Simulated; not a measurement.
# Br4Nd4Se4, r2SCAN +U: a self-consistent calculation at fixed positions

Program: an electronic-structure code (development build), plane waves with its own PAW datasets. The cell is a known structure type with other elements put in, then strained and with its atoms displaced. It was generated, and needn't be a real material.

## Input

Lengths are in Å, energies in eV and positions fractional. Keys for the starting density, mixing and convergence are left out.

```yaml
crystal:
  lattice:
    - [7.107022, 0.188469, -0.038649]
    - [-0.955919, 7.08539, 0.069029]
    - [-0.039262, 0.064946, 7.341908]
  atoms:
    - { symbol: Br, position: [0.092271, 0.240118, 0.120611] }
    - { symbol: Br, position: [0.920411, 0.238765, 0.602998] }
    - { symbol: Br, position: [0.895154, 0.751119, 0.841286] }
    - { symbol: Br, position: [0.130164, 0.803963, 0.388216] }
    - { symbol: Nd, position: [0.302438, 0.16543, 0.460442] }
    - { symbol: Nd, position: [0.671208, 0.270415, 0.016148] }
    - { symbol: Nd, position: [0.677675, 0.825382, 0.548097] }
    - { symbol: Nd, position: [0.337207, 0.708915, 0.045633] }
    - { symbol: Se, position: [0.54239, 0.969649, 0.280579] }
    - { symbol: Se, position: [0.441529, 0.501334, 0.807938] }
    - { symbol: Se, position: [0.511794, 0.052341, 0.773343] }
    - { symbol: Se, position: [0.554445, 0.491752, 0.233181] }
kpoints:
  mp_grid: { grid: [3, 3, 3], shift: [0.0, 0.5, 0.5] }
magnetization:
  spin_polarized: false
scf:
  occupations: { method: fermi_dirac }
hamiltonian:
  pseudopotentials: { kind: paw }
  xc: r2scan
  hubbard:
    projectors: all-electron-ortho-atomic
    sites: [{ species: Br, l: p, u_eff: 4.02 }]
basis:
  ecutwfc: 500
```

## Result

- Free energy: -62470.3735 eV per cell, -5205.8645 eV per atom (its zero depends on the PAW datasets)
- Energy extrapolated to zero smearing: -62469.6490 eV per cell
- Valence electrons: 148
- k-points at the start of the run: 14
- Spin: not polarised

Electrons near each atom are the smooth valence density's integral over a sphere (radii in Å: Br 1.40, Nd 1.40, Se 1.40). The spheres may overlap, only waves up to 11 Å⁻¹ are summed, and the values aren't ionic charges.

| Atom | Electrons |
|---|---|
| Br 1 | 6.21 |
| Br 2 | 6.18 |
| Br 3 | 6.23 |
| Br 4 | 6.25 |
| Nd 5 | 11.45 |
| Nd 6 | 11.64 |
| Nd 7 | 11.59 |
| Nd 8 | 11.60 |
| Se 9 | 15.47 |
| Se 10 | 15.23 |
| Se 11 | 15.31 |
| Se 12 | 15.31 |

Eigenvalues of the Hubbard occupation matrices (for one spin):

- Br 1 4p: 0.89 0.93 0.94
- Br 2 4p: 0.90 0.92 0.95
- Br 3 4p: 0.88 0.93 0.94
- Br 4 4p: 0.89 0.90 0.93

Long-wave Fourier components of the smooth valence density, as its integral over the cell times exp(-iG·r), in electrons:

| h k l | d, Å | Re | Im |
|---|---|---|---|
| 0 0 1 | 7.341 | 4.83 | -3.94 |
| 0 1 0 | 7.107 | 8.59 | -2.97 |
| 1 0 0 | 7.068 | -58.2 | 3.33 |
| 1 -1 0 | 5.304 | -0.95 | 4.59 |
| 0 1 1 | 5.153 | -20.5 | -2.21 |
| 1 0 -1 | 5.114 | -5.53 | -2.93 |
| 1 0 1 | 5.070 | -12.4 | 2.68 |
| 0 1 -1 | 5.061 | -23.0 | -2.76 |
| 1 1 0 | 4.763 | 0.64 | 3.57 |
| 1 -1 -1 | 4.341 | -8.50 | -0.96 |
| 1 -1 1 | 4.259 | -13.9 | 2.56 |
| 1 1 1 | 4.007 | 16.0 | -0.96 |
| 1 1 -1 | 3.984 | 45.7 | 10.5 |
| 0 0 2 | 3.670 | -15.9 | 6.86 |

This state isn't known to be the ground state.
